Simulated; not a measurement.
# Ti2O4, a composed functional: a self-consistent calculation at fixed positions

Program: an electronic-structure code (development build), plane waves with its own PAW datasets. The cell is strained, with displaced atoms. It was generated, and needn't be a real material.

## Input

Lengths are in Å, energies in eV and positions fractional. Keys for the starting density, mixing and convergence are left out.

```yaml
crystal:
  lattice:
    - [-0.110164, 3.713433, 0.052189]
    - [3.853637, -0.110164, -0.032634]
    - [1.912751, 1.736043, -4.676841]
  atoms:
    - { symbol: Ti, position: [0.969984, 0.960087, 0.041356], spin: 1.0 }
    - { symbol: Ti, position: [0.738774, 0.211856, 0.512162], spin: 1.0 }
    - { symbol: O, position: [0.190741, 0.216855, 0.601392], spin: 0.0 }
    - { symbol: O, position: [0.978853, 0.484275, 0.102129], spin: 0.0 }
    - { symbol: O, position: [0.526912, 0.04005, 0.934487], spin: 0.0 }
    - { symbol: O, position: [0.82312, 0.785907, 0.419826], spin: 0.0 }
kpoints:
  mp_grid: { grid: [3, 3, 2], shift: [0, 0, 0] }
magnetization:
  spin_polarized: true
scf:
  occupations: { method: fermi_dirac }
hamiltonian:
  pseudopotentials: { kind: paw }
  xc: { exchange: pbesol, correlation: pbesol, exx: { coeff: 0.173 } }
basis:
  ecutwfc: 420
```

## Result

The hybrid ran on the mesh above. Its free energy and density were then corrected to a 5×5×4 mesh, by adding the change that a PBEsol run showed between the two meshes.

- Free energy: -7214.2308 eV per cell, -1202.3718 eV per atom (its zero depends on the PAW datasets)
- Valence electrons: 48
- k-points at the start of the run: 10
- Spin: collinear, with every site's spin moment under 0.01 μB

Electrons near each atom are the smooth valence density's integral over a sphere (radii in Å: Ti 1.40, O 0.95). The spheres may overlap, only waves up to 11 Å⁻¹ are summed, and the values aren't ionic charges.

| Atom | Electrons |
|---|---|
| Ti 1 | 12.58 |
| Ti 2 | 12.02 |
| O 3 | 5.79 |
| O 4 | 5.83 |
| O 5 | 5.80 |
| O 6 | 5.85 |

Long-wave Fourier components of the smooth valence density, as its integral over the cell times exp(-iG·r), in electrons:

| h k l | d, Å | Re | Im |
|---|---|---|---|
| 0 0 1 | 4.685 | -0.04 | -2.12 |
| 0 1 1 | 3.580 | 10.8 | 10.9 |
| 0 1 0 | 3.540 | 11.6 | -7.46 |
| 1 0 0 | 3.480 | 11.2 | 10.6 |
| 1 0 1 | 3.416 | 8.68 | -12.0 |
| 1 -1 0 | 2.751 | -0.04 | -0.09 |
| 1 1 1 | 2.596 | 0.35 | 0.40 |
| 0 1 2 | 2.444 | 2.00 | -0.94 |
| 1 0 -1 | 2.421 | -0.71 | 1.44 |
| 0 1 -1 | 2.406 | -1.95 | 3.27 |
| 1 -1 -1 | 2.406 | -0.39 | -0.73 |
| 1 0 2 | 2.357 | -0.46 | -0.99 |
| 0 0 2 | 2.342 | 17.1 | -4.92 |
| 1 -1 1 | 2.340 | -2.14 | -2.22 |

This state isn't known to be the ground state.
